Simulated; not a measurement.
# FeF6Rb2Na, PBE +U: a self-consistent calculation at fixed positions

Program: an electronic-structure code (development build), plane waves with its own PAW datasets. The cell is strained, with displaced atoms. It was generated, and needn't be a real material.

## Input

Lengths are in Å, energies in eV and positions fractional. Keys for the starting density, mixing and convergence are left out.

```yaml
crystal:
  lattice:
    - [0.04607, 4.330559, 4.359673]
    - [4.197213, 0.06138, 4.344363]
    - [4.194071, 4.312107, 0.064521]
  atoms:
    - { symbol: Fe, position: [0.982729, 0.993207, 0.967898] }
    - { symbol: F, position: [0.751067, 0.236683, 0.250529] }
    - { symbol: F, position: [0.228973, 0.760647, 0.208802] }
    - { symbol: F, position: [0.202425, 0.797079, 0.766012] }
    - { symbol: F, position: [0.807498, 0.205217, 0.785317] }
    - { symbol: F, position: [0.225528, 0.203253, 0.807535] }
    - { symbol: F, position: [0.702719, 0.784611, 0.25841] }
    - { symbol: Rb, position: [0.237263, 0.253719, 0.267915] }
    - { symbol: Rb, position: [0.731537, 0.794952, 0.74231] }
    - { symbol: Na, position: [0.523907, 0.494299, 0.470613] }
kpoints:
  mp_grid: { grid: [4, 4, 4], shift: [0.5, 0.5, 0.5] }
magnetization:
  spin_polarized: true
scf:
  occupations: { method: gaussian, width: 0.0102 }
hamiltonian:
  pseudopotentials: { kind: paw }
  xc: pbe
  hubbard:
    projectors: all-electron-ortho-atomic
    sites: [{ species: Fe, l: d, u: 7.48, j: 0.93 }]
basis:
  ecutwfc: 420
```

## Result

- Free energy: -17355.8386 eV per cell, -1735.5839 eV per atom (its zero depends on the PAW datasets)
- Energy extrapolated to zero smearing: -17355.8386 eV per cell
- Valence electrons: 85
- k-points at the start of the run: 32
- Spin: collinear
- Total spin moment of the cell: about 5.0 μB

Electrons near each atom are the smooth valence density's integral over a sphere (radii in Å: Fe 1.40, F 0.96, Rb 1.40, Na 1.40). The spheres may overlap, only waves up to 11 Å⁻¹ are summed, and the values aren't ionic charges. The spin moments are the program's own, from other spheres that don't overlap.

| Atom | Electrons | Spin moment, μB |
|---|---|---|
| Fe 1 | 17.64 | 3.49 |
| F 2 | 6.71 | 0.04 |
| F 3 | 6.70 | 0.04 |
| F 4 | 6.85 | 0.14 |
| F 5 | 6.99 | 0.16 |
| F 6 | 6.71 | 0.08 |
| F 7 | 6.71 | 0.06 |
| Rb 8 | 7.47 | 0.00 |
| Rb 9 | 7.47 | 0.00 |
| Na 10 | 8.60 | 0.00 |

Eigenvalues of the Hubbard occupation matrices (spin up; spin down):

- Fe 1 3d: 0.99 0.99 0.99 1.00 1.00; 0.08 0.10 0.11 0.19 0.24

Long-wave Fourier components of the smooth valence density, as its integral over the cell times exp(-iG·r), in electrons:

| h k l | d, Å | Re | Im |
|---|---|---|---|
| 1 1 1 | 4.984 | 10.0 | 3.93 |
| 1 0 0 | 4.912 | 9.64 | 2.26 |
| 0 1 0 | 4.891 | 15.3 | 0.18 |
| 0 0 1 | 4.886 | 10.2 | 0.65 |
| 1 1 0 | 4.319 | 21.6 | -1.12 |
| 1 0 1 | 4.290 | 21.8 | 5.88 |
| 0 1 1 | 4.172 | 21.0 | 8.24 |
| 2 1 1 | 3.072 | 16.2 | 3.87 |
| 1 2 1 | 3.018 | 14.6 | 4.58 |
| 0 1 -1 | 3.016 | 16.7 | -7.73 |
| 1 1 2 | 3.006 | 14.7 | 5.30 |
| 1 0 -1 | 2.984 | 15.8 | -10.4 |
| 1 -1 0 | 2.976 | 15.9 | 3.10 |
| 2 2 1 | 2.619 | 6.69 | 4.47 |

This state isn't known to be the ground state.
